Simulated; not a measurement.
# Ru2ErGe2, r2SCAN: a self-consistent calculation at fixed positions

Program: an electronic-structure code (development build), plane waves with its own PAW datasets. The cell is a known structure type with other elements put in, at an estimated volume. It was generated, and needn't be a real material.

## Input

Lengths are in Å, energies in eV and positions fractional. Keys for the starting density, mixing and convergence are left out.

```yaml
crystal:
  lattice:
    - [0.0, 4.273542, 0.0]
    - [4.273542, 0.0, 0.0]
    - [2.136771, 2.136771, -4.892085]
  atoms:
    - { symbol: Ru, position: [0.75, 0.25, 0.5] }
    - { symbol: Ru, position: [0.25, 0.75, 0.5] }
    - { symbol: Er, position: [0.0, 0.0, 0.0] }
    - { symbol: Ge, position: [0.375, 0.375, 0.25] }
    - { symbol: Ge, position: [0.625, 0.625, 0.75] }
kpoints:
  mp_grid: { grid: [5, 5, 4], shift: [0.0, 0.0, 0.5] }
magnetization:
  spin_polarized: false
scf:
  occupations: { method: gaussian, width: 0.0159 }
hamiltonian:
  pseudopotentials: { kind: paw }
  xc: r2scan
basis:
  ecutwfc: 500
```

## Result

- Free energy: -32486.7500 eV per cell, -6497.3500 eV per atom (its zero depends on the PAW datasets)
- Energy extrapolated to zero smearing: -32486.7468 eV per cell
- Valence electrons: 82
- k-points at the start of the run: 50 (the crystal's symmetry wasn't imposed)
- Spin: not polarised

Electrons near each atom are the smooth valence density's integral over a sphere (radii in Å: Ru 1.40, Er 1.40, Ge 1.40). The spheres may overlap, only waves up to 11 Å⁻¹ are summed, and the values aren't ionic charges.

| Atom | Electrons |
|---|---|
| Ru 1 | 15.32 |
| Ru 2 | 15.32 |
| Er 3 | 19.86 |
| Ge 4 | 13.48 |
| Ge 5 | 13.48 |

Long-wave Fourier components of the smooth valence density, as its integral over the cell times exp(-iG·r), in electrons:

| h k l | d, Å | Re | Im |
|---|---|---|---|
| 0 0 1 | 4.892 | -8.06 | 0.00 |
| 0 1 0 | 3.916 | 1.17 | 0.00 |
| 0 1 1 | 3.916 | 1.17 | 0.00 |
| 1 0 0 | 3.916 | 1.17 | 0.00 |
| 1 0 1 | 3.916 | 1.17 | 0.00 |
| 1 1 1 | 3.022 | 14.5 | 0.00 |
| 1 -1 0 | 3.022 | 14.5 | 0.00 |
| 0 1 2 | 2.593 | 25.6 | 0.00 |
| 0 1 -1 | 2.593 | 25.6 | 0.00 |
| 1 0 2 | 2.593 | 25.6 | 0.00 |
| 1 0 -1 | 2.593 | 25.6 | 0.00 |
| 1 1 0 | 2.571 | 29.5 | 0.00 |
| 1 1 2 | 2.571 | 29.5 | 0.00 |
| 1 -1 1 | 2.571 | 29.5 | 0.00 |

This state isn't known to be the ground state.
